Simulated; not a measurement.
# B4COCl6, r2SCAN: a self-consistent calculation at fixed positions

Program: an electronic-structure code (development build), plane waves with its own PAW datasets. The cell is strained, with displaced atoms. It was generated, and needn't be a real material.

## Input

Lengths are in Å, energies in eV and positions fractional. Keys for the starting density, mixing and convergence are left out.

```yaml
crystal:
  lattice:
    - [5.68626, 3.32253, 2.283016]
    - [-5.849511, 3.261519, 2.7206]
    - [-0.134463, -6.66193, 2.600942]
  atoms:
    - { symbol: B, position: [0.303693, 0.302158, 0.304424] }
    - { symbol: B, position: [0.315426, 0.320373, 0.067451] }
    - { symbol: B, position: [0.070009, 0.313571, 0.320809] }
    - { symbol: B, position: [0.319998, 0.069534, 0.315036] }
    - { symbol: C, position: [0.500052, 0.504357, 0.497917] }
    - { symbol: O, position: [0.645153, 0.65032, 0.648572] }
    - { symbol: Cl, position: [0.113231, 0.115962, 0.788463] }
    - { symbol: Cl, position: [0.805946, 0.130677, 0.128148] }
    - { symbol: Cl, position: [0.118489, 0.800767, 0.11285] }
    - { symbol: Cl, position: [0.548858, 0.539387, 0.083396] }
    - { symbol: Cl, position: [0.083811, 0.537868, 0.537299] }
    - { symbol: Cl, position: [0.532969, 0.071468, 0.530834] }
kpoints:
  mp_grid: { grid: [3, 3, 3], shift: [0.0, 0.0, 0.0] }
magnetization:
  spin_polarized: false
scf:
  occupations: { method: cold, width: 0.2014 }
  lower_state_search: "off"
hamiltonian:
  pseudopotentials: { kind: paw }
  xc: r2scan
basis:
  ecutwfc: 500
```

## Result

- Free energy: -7954.1180 eV per cell, -662.8432 eV per atom (its zero depends on the PAW datasets)
- Energy extrapolated to zero smearing: -7954.1180 eV per cell
- Valence electrons: 64
- k-points at the start of the run: 14
- Spin: not polarised

Electrons near each atom are the smooth valence density's integral over a sphere (radii in Å: B 1.15, C 1.06, O 0.95, Cl 1.28). The spheres may overlap, only waves up to 11 Å⁻¹ are summed, and the values aren't ionic charges.

| Atom | Electrons |
|---|---|
| B 1 | 3.75 |
| B 2 | 3.01 |
| B 3 | 3.31 |
| B 4 | 3.23 |
| C 5 | 5.08 |
| O 6 | 6.02 |
| Cl 7 | 6.29 |
| Cl 8 | 6.43 |
| Cl 9 | 6.33 |
| Cl 10 | 6.30 |
| Cl 11 | 6.27 |
| Cl 12 | 6.37 |

Long-wave Fourier components of the smooth valence density, as its integral over the cell times exp(-iG·r), in electrons:

| h k l | d, Å | Re | Im |
|---|---|---|---|
| 0 1 0 | 6.198 | -3.06 | -5.49 |
| 0 0 1 | 6.091 | -3.71 | -6.00 |
| 1 0 0 | 5.834 | -2.74 | -5.47 |
| 1 0 -1 | 5.772 | 8.72 | 0.19 |
| 1 -1 0 | 5.755 | 8.95 | 0.20 |
| 0 1 -1 | 5.725 | 9.01 | -0.03 |
| 1 -1 -1 | 4.332 | 7.33 | -5.47 |
| 1 1 -1 | 4.124 | 7.63 | 3.86 |
| 1 -1 1 | 4.049 | 6.41 | 3.43 |
| 0 1 1 | 3.641 | 0.59 | -0.23 |
| 1 1 0 | 3.522 | 1.79 | -1.58 |
| 1 0 1 | 3.478 | 2.26 | 0.09 |
| 1 -2 0 | 3.470 | -15.2 | -2.05 |
| 1 0 -2 | 3.439 | -14.6 | -1.59 |

This state isn't known to be the ground state.
